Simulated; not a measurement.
# Hf2Si2Sm2, a composed functional: a self-consistent calculation at fixed positions

Program: an electronic-structure code (development build), plane waves with its own PAW datasets. The cell is a known structure type with other elements put in, at an estimated volume. It was generated, and needn't be a real material.

## Input

Lengths are in Å, energies in eV and positions fractional. Keys for the starting density, mixing and convergence are left out.

```yaml
crystal:
  lattice:
    - [0.0, 4.307011, 0.0]
    - [4.307011, 0.0, 0.0]
    - [2.153505, 2.153505, -7.875098]
  atoms:
    - { symbol: Hf, position: [0.5, 0.0, 0.0] }
    - { symbol: Hf, position: [0.0, 0.5, 0.0] }
    - { symbol: Si, position: [0.12, 0.12, 0.76] }
    - { symbol: Si, position: [0.88, 0.88, 0.24] }
    - { symbol: Sm, position: [0.3249, 0.3249, 0.3502] }
    - { symbol: Sm, position: [0.6751, 0.6751, 0.6498] }
kpoints:
  mp_grid: { grid: [4, 4, 3], shift: [0.0, 0.0, 0.5] }
magnetization:
  spin_polarized: false
scf:
  occupations: { method: fermi_dirac }
  lower_state_search: "off"
hamiltonian:
  pseudopotentials: { kind: paw }
  xc: { exchange: { pbe: 0.81, slater: 0.19 }, correlation: lyp }
basis:
  ecutwfc: 420
```

## Result

- Free energy: -48918.8969 eV per cell, -8153.1495 eV per atom (its zero depends on the PAW datasets)
- Energy extrapolated to zero smearing: -48918.1023 eV per cell
- Valence electrons: 92
- k-points at the start of the run: 17
- Spin: not polarised

Electrons near each atom are the smooth valence density's integral over a sphere (radii in Å: Hf 1.40, Si 1.40, Sm 1.40). The spheres may overlap, only waves up to 11 Å⁻¹ are summed, and the values aren't ionic charges.

| Atom | Electrons |
|---|---|
| Hf 1 | 24.03 |
| Hf 2 | 24.03 |
| Si 3 | 3.37 |
| Si 4 | 3.37 |
| Sm 5 | 13.68 |
| Sm 6 | 13.68 |

Long-wave Fourier components of the smooth valence density, as its integral over the cell times exp(-iG·r), in electrons:

| h k l | d, Å | Re | Im |
|---|---|---|---|
| 0 0 1 | 7.875 | 32.1 | 0.00 |
| 0 1 1 | 4.154 | -7.04 | 0.00 |
| 0 1 0 | 4.154 | -7.04 | 0.00 |
| 1 0 0 | 4.154 | -7.04 | 0.00 |
| 1 0 1 | 4.154 | -7.04 | 0.00 |
| 0 0 2 | 3.938 | 29.6 | 0.00 |
| 0 1 2 | 3.330 | 16.8 | 0.00 |
| 0 1 -1 | 3.330 | 16.8 | 0.00 |
| 1 0 2 | 3.330 | 16.8 | 0.00 |
| 1 0 -1 | 3.330 | 16.8 | 0.00 |
| 1 -1 0 | 3.046 | -15.1 | 0.00 |
| 1 1 1 | 3.046 | -15.1 | 0.00 |
| 1 -1 1 | 2.841 | -43.0 | 0.00 |
| 1 -1 -1 | 2.841 | -43.0 | 0.00 |

This state isn't known to be the ground state.
